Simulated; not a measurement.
# In4Se4, r2SCAN: a self-consistent calculation at fixed positions

Program: an electronic-structure code (development build), plane waves with its own PAW datasets. The cell is a known structure type with other elements put in, then strained and with its atoms displaced. It was generated, and needn't be a real material.

## Input

Lengths are in Å, energies in eV and positions fractional. Keys for the starting density, mixing and convergence are left out.

```yaml
crystal:
  lattice:
    - [-3.990528, 4.028489, 3.505024]
    - [3.980811, -4.016672, 3.480352]
    - [3.975651, 4.001796, -3.491486]
  atoms:
    - { symbol: In, position: [0.236588, 0.241903, 0.008458] }
    - { symbol: In, position: [0.762945, 0.749006, 0.015907] }
    - { symbol: In, position: [0.740365, 0.286713, 0.49488] }
    - { symbol: In, position: [0.254991, 0.768662, 0.506447] }
    - { symbol: Se, position: [0.696873, 0.203289, 0.855318] }
    - { symbol: Se, position: [0.161964, 0.313575, 0.495111] }
    - { symbol: Se, position: [0.321634, 0.828111, 0.163048] }
    - { symbol: Se, position: [0.815228, 0.670147, 0.497908] }
kpoints:
  mp_grid: { grid: [4, 4, 3], shift: [0.5, 0.0, 0.5] }
magnetization:
  spin_polarized: false
scf:
  occupations: { method: fermi_dirac }
  lower_state_search: "off"
hamiltonian:
  pseudopotentials: { kind: paw }
  xc: r2scan
basis:
  ecutwfc: 500
```

## Result

- Free energy: -44363.8099 eV per cell, -5545.4762 eV per atom (its zero depends on the PAW datasets)
- Energy extrapolated to zero smearing: -44363.8074 eV per cell
- Valence electrons: 116
- k-points at the start of the run: 24
- Spin: not polarised

Electrons near each atom are the smooth valence density's integral over a sphere (radii in Å: In 1.40, Se 1.40). The spheres may overlap, only waves up to 11 Å⁻¹ are summed, and the values aren't ionic charges.

| Atom | Electrons |
|---|---|
| In 1 | 11.23 |
| In 2 | 11.25 |
| In 3 | 11.51 |
| In 4 | 11.38 |
| Se 5 | 14.99 |
| Se 6 | 14.95 |
| Se 7 | 15.03 |
| Se 8 | 15.12 |

Long-wave Fourier components of the smooth valence density, as its integral over the cell times exp(-iG·r), in electrons:

| h k l | d, Å | Re | Im |
|---|---|---|---|
| 1 -1 0 | 5.662 | -10.9 | -5.33 |
| 0 0 1 | 5.641 | -12.2 | -3.09 |
| 1 0 0 | 5.279 | 3.02 | 1.54 |
| 0 1 -1 | 5.262 | -0.89 | 0.69 |
| 1 0 -1 | 5.257 | 3.93 | -0.51 |
| 0 1 0 | 5.242 | -2.22 | -1.51 |
| 1 -1 1 | 4.015 | 6.90 | 1.03 |
| 1 -1 -1 | 3.978 | 6.78 | 2.97 |
| 1 1 -1 | 3.493 | 13.9 | 0.91 |
| 2 -1 0 | 3.199 | 35.6 | 2.33 |
| 1 0 1 | 3.188 | -29.7 | 1.42 |
| 1 -2 1 | 3.187 | 30.8 | -0.15 |
| 2 -1 -1 | 3.184 | -34.5 | -2.32 |
| 0 1 -2 | 3.183 | -35.3 | -0.16 |

This state isn't known to be the ground state.
